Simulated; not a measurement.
# Sb5Pd3Zr, LDA: a self-consistent calculation at fixed positions

Program: an electronic-structure code (development build), plane waves with its own PAW datasets. The system is an isolated atom, molecule or cluster in a periodic box.

## Input

Lengths are in Å, energies in eV and positions fractional. Keys for the starting density, mixing and convergence are left out.

```yaml
crystal:
  lattice:
    - [17.370504, 0.0, 0.0]
    - [0.0, 16.418154, 0.0]
    - [0.0, 0.0, 16.623641]
  atoms:
    - { symbol: Sb, position: [0.465222302, 0.380963516, 0.39170665] }
    - { symbol: Sb, position: [0.459710541, 0.623139778, 0.415848725] }
    - { symbol: Pd, position: [0.547905226, 0.504669802, 0.35916755] }
    - { symbol: Sb, position: [0.570744178, 0.36366284, 0.622184119] }
    - { symbol: Sb, position: [0.343724754, 0.476622105, 0.607925096] }
    - { symbol: Sb, position: [0.568223512, 0.603917674, 0.64083245] }
    - { symbol: Zr, position: [0.491700592, 0.487046095, 0.530152908] }
    - { symbol: Pd, position: [0.656275246, 0.488734309, 0.587477666] }
    - { symbol: Pd, position: [0.587284762, 0.63633716, 0.492117153] }
kpoints:
  mp_grid: { grid: [1, 1, 1], shift: [0.0, 0.0, 0.0] }
magnetization:
  spin_polarized: false
scf:
  occupations: { method: cold, width: 0.1277 }
  lower_state_search: "off"
hamiltonian:
  pseudopotentials: { kind: paw }
  xc: lda
basis:
  ecutwfc: 420
```

## Result

- Free energy: -56279.8325 eV per cell, -6253.3147 eV per atom (its zero depends on the PAW datasets)
- Energy extrapolated to zero smearing: -56279.8180 eV per cell
- Valence electrons: 141
- k-points at the start of the run: 1
- Spin: not polarised

Electrons near each atom are the smooth valence density's integral over a sphere (radii in Å: Sb 1.40, Pd 1.40, Zr 1.40). The spheres may overlap, only waves up to 11 Å⁻¹ are summed, and the values aren't ionic charges.

| Atom | Electrons |
|---|---|
| Sb 1 | 13.01 |
| Sb 2 | 13.06 |
| Pd 3 | 17.18 |
| Sb 4 | 13.00 |
| Sb 5 | 12.91 |
| Sb 6 | 13.08 |
| Zr 7 | 9.98 |
| Pd 8 | 17.18 |
| Pd 9 | 17.22 |

Long-wave Fourier components of the smooth valence density, as its integral over the cell times exp(-iG·r), in electrons:

| h k l | d, Å | Re | Im |
|---|---|---|---|
| 1 0 0 | 17.370 | -117 | 21.9 |
| 0 0 1 | 16.624 | -111 | 11.0 |
| 0 1 0 | 16.418 | -116 | 7.59 |
| 1 0 1 | 12.010 | 83.5 | -19.4 |
| 1 0 -1 | 12.010 | 99.9 | -15.6 |
| 1 1 0 | 11.932 | 88.2 | -24.3 |
| 1 -1 0 | 11.932 | 101 | -9.79 |
| 0 1 1 | 11.681 | 93.4 | -18.3 |
| 0 1 -1 | 11.681 | 87.6 | 1.02 |
| 1 1 1 | 9.693 | -64.8 | 23.0 |
| 1 1 -1 | 9.693 | -71.0 | 19.9 |
| 1 -1 1 | 9.693 | -72.9 | 6.28 |
| 1 -1 -1 | 9.693 | -86.1 | 4.73 |
| 2 0 0 | 8.685 | 63.3 | -35.1 |

This state isn't known to be the ground state.
